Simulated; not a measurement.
# O3PbTi, PBEsol with spin-orbit coupling: a self-consistent calculation at fixed positions

Program: an electronic-structure code (development build), plane waves with its own PAW datasets. The cell is strained, with displaced atoms. It was generated, and needn't be a real material.

## Input

Lengths are in Å, energies in eV and positions fractional. Keys for the starting density, mixing and convergence are left out.

```yaml
crystal:
  lattice:
    - [3.95282013, -0.02549832, 0.01534116]
    - [-0.02549832, 3.93713092, -0.02671835]
    - [0.01624853, -0.02829864, 4.18287288]
  atoms:
    - { symbol: O, position: [0.49912201, 0.99459916, 0.62105433] }
    - { symbol: O, position: [0.00177165, 0.50246497, 0.60943878] }
    - { symbol: O, position: [0.50155068, 0.51122482, 0.138138] }
    - { symbol: Pb, position: [0.99165476, 0.99839191, 0.00222519] }
    - { symbol: Ti, position: [0.49699545, 0.49409416, 0.53269306], spin: 1, spin_axis: [0.00388, -0.00677, 0.99997] }
kpoints:
  mp_grid: { grid: [5, 5, 4], shift: [0.0, 0.0, 0.0] }
magnetization:
  noncollinear: true
  spin_orbit: true
scf:
  occupations: { method: fermi_dirac }
hamiltonian:
  pseudopotentials: { kind: paw_fr }
  xc: pbesol
basis:
  ecutwfc: 420
```

## Result

- Free energy: -15952.9031 eV per cell, -3190.5806 eV per atom (its zero depends on the PAW datasets)
- Energy extrapolated to zero smearing: -15952.9031 eV per cell
- Valence electrons: 44
- k-points at the start of the run: 100
- Spin: spinor wavefunctions, with every site's spin moment under 0.01 μB

Electrons near each atom are the smooth valence density's integral over a sphere (radii in Å: O 0.95, Pb 1.40, Ti 1.40). The spheres may overlap, only waves up to 11 Å⁻¹ are summed, and the values aren't ionic charges.

| Atom | Electrons |
|---|---|
| O 1 | 5.66 |
| O 2 | 5.66 |
| O 3 | 5.75 |
| Pb 4 | 11.83 |
| Ti 5 | 12.34 |

Long-wave Fourier components of the smooth valence density, as the integral over the cell of the density times exp(-iG·r), in electrons:

| h k l | d, Å | Re | Im |
|---|---|---|---|
| 0 0 1 | 4.183 | -3.45 | 4.56 |
| 1 0 0 | 3.953 | -4.34 | 0.29 |
| 0 1 0 | 3.937 | -4.31 | 0.39 |
| 0 1 -1 | 2.886 | 11.2 | -1.69 |
| 1 0 1 | 2.884 | 11.1 | 2.15 |
| 1 0 -1 | 2.862 | 10.7 | -0.98 |
| 0 1 1 | 2.848 | 11.4 | 2.37 |
| 1 -1 0 | 2.807 | 9.42 | 0.54 |
| 1 1 0 | 2.772 | 9.29 | 0.41 |
| 1 -1 1 | 2.347 | 7.84 | -6.19 |
| 1 -1 -1 | 2.315 | 7.43 | 6.92 |
| 1 1 -1 | 2.315 | 7.80 | 6.37 |
| 1 1 1 | 2.306 | 7.26 | -6.61 |
| 0 0 2 | 2.091 | 9.44 | -11.7 |

This state isn't known to be the ground state.
